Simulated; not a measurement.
# Mg6Ir2, PBE: a self-consistent calculation at fixed positions

Program: an electronic-structure code (development build), plane waves with its own PAW datasets. The cell matches entry 1523606 of the Crystallography Open Database, at 0.987 times its volume per atom.

## Input

Lengths are in Å, energies in eV and positions fractional. Keys for the starting density, mixing and convergence are left out.

```yaml
crystal:
  lattice:
    - [4.52905, 0.0, 0.0]
    - [-2.264525, 3.922273, 0.0]
    - [0.0, 0.0, 8.192911]
  atoms:
    - { symbol: Mg, position: [0.3333, 0.6667, 0.583] }
    - { symbol: Mg, position: [0.6666, 0.3333, 0.083] }
    - { symbol: Mg, position: [0.3333, 0.6667, 0.917] }
    - { symbol: Mg, position: [0.6667, 0.3334, 0.417] }
    - { symbol: Mg, position: [0.0, 0.0, 0.25] }
    - { symbol: Mg, position: [0.0, 0.0, 0.75] }
    - { symbol: Ir, position: [0.3333, 0.6667, 0.25] }
    - { symbol: Ir, position: [0.6666, 0.3333, 0.75] }
kpoints:
  mp_grid: { grid: [5, 5, 3], shift: [0.0, 0.0, 0.0] }
magnetization:
  spin_polarized: false
scf:
  occupations: { method: fermi_dirac }
  lower_state_search: "off"
hamiltonian:
  pseudopotentials: { kind: paw }
  xc: pbe
basis:
  ecutwfc: 420
```

## Result

- Free energy: -35415.8714 eV per cell, -4426.9839 eV per atom (its zero depends on the PAW datasets)
- Energy extrapolated to zero smearing: -35415.8137 eV per cell
- Valence electrons: 94
- k-points at the start of the run: 38
- Spin: not polarised

Electrons near each atom are the smooth valence density's integral over a sphere (radii in Å: Mg 1.40, Ir 1.40). The spheres may overlap, only waves up to 11 Å⁻¹ are summed, and the values aren't ionic charges.

| Atom | Electrons |
|---|---|
| Mg 1 | 9.09 |
| Mg 2 | 9.09 |
| Mg 3 | 9.09 |
| Mg 4 | 9.09 |
| Mg 5 | 9.24 |
| Mg 6 | 9.24 |
| Ir 7 | 16.00 |
| Ir 8 | 16.00 |

Long-wave Fourier components of the smooth valence density, as its integral over the cell times exp(-iG·r), in electrons:

| h k l | d, Å | Re | Im |
|---|---|---|---|
| 0 0 2 | 4.096 | -25.4 | 0.00 |
| 0 1 0 | 3.922 | -12.5 | 0.00 |
| 1 0 0 | 3.922 | -12.5 | -0.01 |
| 1 -1 0 | 3.922 | -12.5 | -0.01 |
| 0 1 1 | 3.538 | 6.88 | 0.00 |
| 0 1 -1 | 3.538 | -6.87 | 0.00 |
| 1 0 1 | 3.538 | -6.87 | -0.01 |
| 1 0 -1 | 3.538 | 6.87 | 0.00 |
| 1 -1 1 | 3.538 | 6.87 | 0.00 |
| 1 -1 -1 | 3.538 | -6.87 | 0.00 |
| 0 1 2 | 2.833 | -11.5 | 0.00 |
| 0 1 -2 | 2.833 | -11.5 | 0.00 |
| 1 0 2 | 2.833 | -11.5 | 0.01 |
| 1 0 -2 | 2.833 | -11.5 | 0.00 |

This state isn't known to be the ground state.
